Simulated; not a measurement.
# RbScS2, r2SCAN: a self-consistent calculation at fixed positions

Program: an electronic-structure code (development build), plane waves with its own PAW datasets. The cell matches entry 2020008 of the Crystallography Open Database, at 0.987 times its volume per atom.

## Input

Lengths are in Å, energies in eV and positions fractional. Keys for the starting density, mixing and convergence are left out.

```yaml
crystal:
  lattice:
    - [1.906737, 3.302565, 0.0]
    - [-1.906737, 3.302565, 0.0]
    - [0.0, -2.201707, 7.519611]
  atoms:
    - { symbol: Rb, position: [0.0, 0.0, 0.0] }
    - { symbol: Sc, position: [0.5, 0.5, 0.5] }
    - { symbol: S, position: [0.22811, 0.22811, 0.68433] }
    - { symbol: S, position: [0.77189, 0.77189, 0.31567] }
kpoints:
  mp_grid: { grid: [6, 6, 3], shift: [0.5, 0.5, 0.5] }
magnetization:
  spin_polarized: false
scf:
  occupations: { method: gaussian, width: 0.1337 }
  lower_state_search: "off"
hamiltonian:
  pseudopotentials: { kind: paw }
  xc: r2scan
basis:
  ecutwfc: 500
```

## Result

- Free energy: -7238.2028 eV per cell, -1809.5507 eV per atom (its zero depends on the PAW datasets)
- Energy extrapolated to zero smearing: -7238.2028 eV per cell
- Valence electrons: 32
- k-points at the start of the run: 33
- Spin: not polarised

Electrons near each atom are the smooth valence density's integral over a sphere (radii in Å: Rb 1.40, Sc 1.40, S 1.32). The spheres may overlap, only waves up to 11 Å⁻¹ are summed, and the values aren't ionic charges.

| Atom | Electrons |
|---|---|
| Rb 1 | 7.50 |
| Sc 2 | 9.48 |
| S 3 | 5.44 |
| S 4 | 5.44 |

Long-wave Fourier components of the smooth valence density, as its integral over the cell times exp(-iG·r), in electrons:

| h k l | d, Å | Re | Im |
|---|---|---|---|
| 0 0 1 | 7.520 | -6.41 | 0.00 |
| 0 0 2 | 3.760 | 7.54 | 0.00 |
| 1 0 0 | 3.268 | -1.16 | 0.00 |
| 0 1 0 | 3.268 | -1.16 | 0.00 |
| 1 1 -1 | 3.268 | -1.16 | 0.00 |
| 1 0 -1 | 3.170 | 5.29 | 0.00 |
| 0 1 -1 | 3.170 | 5.29 | 0.00 |
| 1 1 0 | 3.170 | 5.29 | 0.00 |
| 0 1 1 | 2.850 | 14.1 | 0.00 |
| 1 0 1 | 2.850 | 14.1 | 0.00 |
| 1 1 -2 | 2.850 | 14.1 | 0.00 |
| 1 0 -2 | 2.665 | 0.58 | 0.00 |
| 0 1 -2 | 2.665 | 0.58 | 0.00 |
| 1 1 1 | 2.665 | 0.58 | 0.00 |

This state isn't known to be the ground state.
